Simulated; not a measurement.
# Ni2P2B, a composed functional: a self-consistent calculation at fixed positions

Program: an electronic-structure code (development build), plane waves with its own PAW datasets. The cell is a known structure type with other elements put in, at an estimated volume. It was generated, and needn't be a real material.

## Input

Lengths are in Å, energies in eV and positions fractional. Keys for the starting density, mixing and convergence are left out.

```yaml
crystal:
  lattice:
    - [0.0, 3.46538, 0.0]
    - [3.46538, 0.0, 0.0]
    - [1.73269, 1.73269, -4.219551]
  atoms:
    - { symbol: Ni, position: [0.75, 0.25, 0.5] }
    - { symbol: Ni, position: [0.25, 0.75, 0.5] }
    - { symbol: P, position: [0.375, 0.375, 0.25] }
    - { symbol: P, position: [0.625, 0.625, 0.75] }
    - { symbol: B, position: [0.0, 0.0, 0.0] }
kpoints:
  mp_grid: { grid: [3, 3, 3], shift: [0, 0, 0] }
magnetization:
  spin_polarized: false
scf:
  occupations: { method: fermi_dirac }
hamiltonian:
  pseudopotentials: { kind: paw }
  xc:
    exchange: pbe
    correlation: pbe
    exx: { coeff: 0.408, omega: 0.134 }
basis:
  ecutwfc: 420
```

## Result

The hybrid ran on the mesh above. Its free energy and density were then corrected to a 6×6×4 mesh, by adding the change that a PBE run showed between the two meshes.

- Free energy: -13337.7148 eV per cell, -2667.5430 eV per atom (its zero depends on the PAW datasets)
- Valence electrons: 49
- k-points at the start of the run: 6
- Spin: not polarised

Electrons near each atom are the smooth valence density's integral over a sphere (radii in Å: Ni 1.38, P 1.39, B 1.15). The spheres may overlap, only waves up to 11 Å⁻¹ are summed, and the values aren't ionic charges.

| Atom | Electrons |
|---|---|
| Ni 1 | 19.38 |
| Ni 2 | 19.38 |
| P 3 | 6.18 |
| P 4 | 6.18 |
| B 5 | 2.17 |

Long-wave Fourier components of the smooth valence density, as its integral over the cell times exp(-iG·r), in electrons:

| h k l | d, Å | Re | Im |
|---|---|---|---|
| 0 0 1 | 4.220 | -29.2 | 0.00 |
| 0 1 0 | 3.206 | -1.47 | 0.00 |
| 0 1 1 | 3.206 | -1.47 | 0.00 |
| 1 0 0 | 3.206 | -1.47 | 0.00 |
| 1 0 1 | 3.206 | -1.47 | 0.00 |
| 1 1 1 | 2.450 | -21.8 | 0.00 |
| 1 -1 0 | 2.450 | -21.8 | 0.00 |
| 0 1 2 | 2.184 | 1.40 | 0.00 |
| 0 1 -1 | 2.184 | 1.40 | 0.00 |
| 1 0 2 | 2.184 | 1.40 | 0.00 |
| 1 0 -1 | 2.184 | 1.40 | 0.00 |
| 1 1 0 | 2.119 | 22.6 | 0.00 |
| 1 1 2 | 2.119 | 22.5 | 0.00 |
| 1 -1 1 | 2.119 | 22.5 | 0.00 |

This state isn't known to be the ground state.
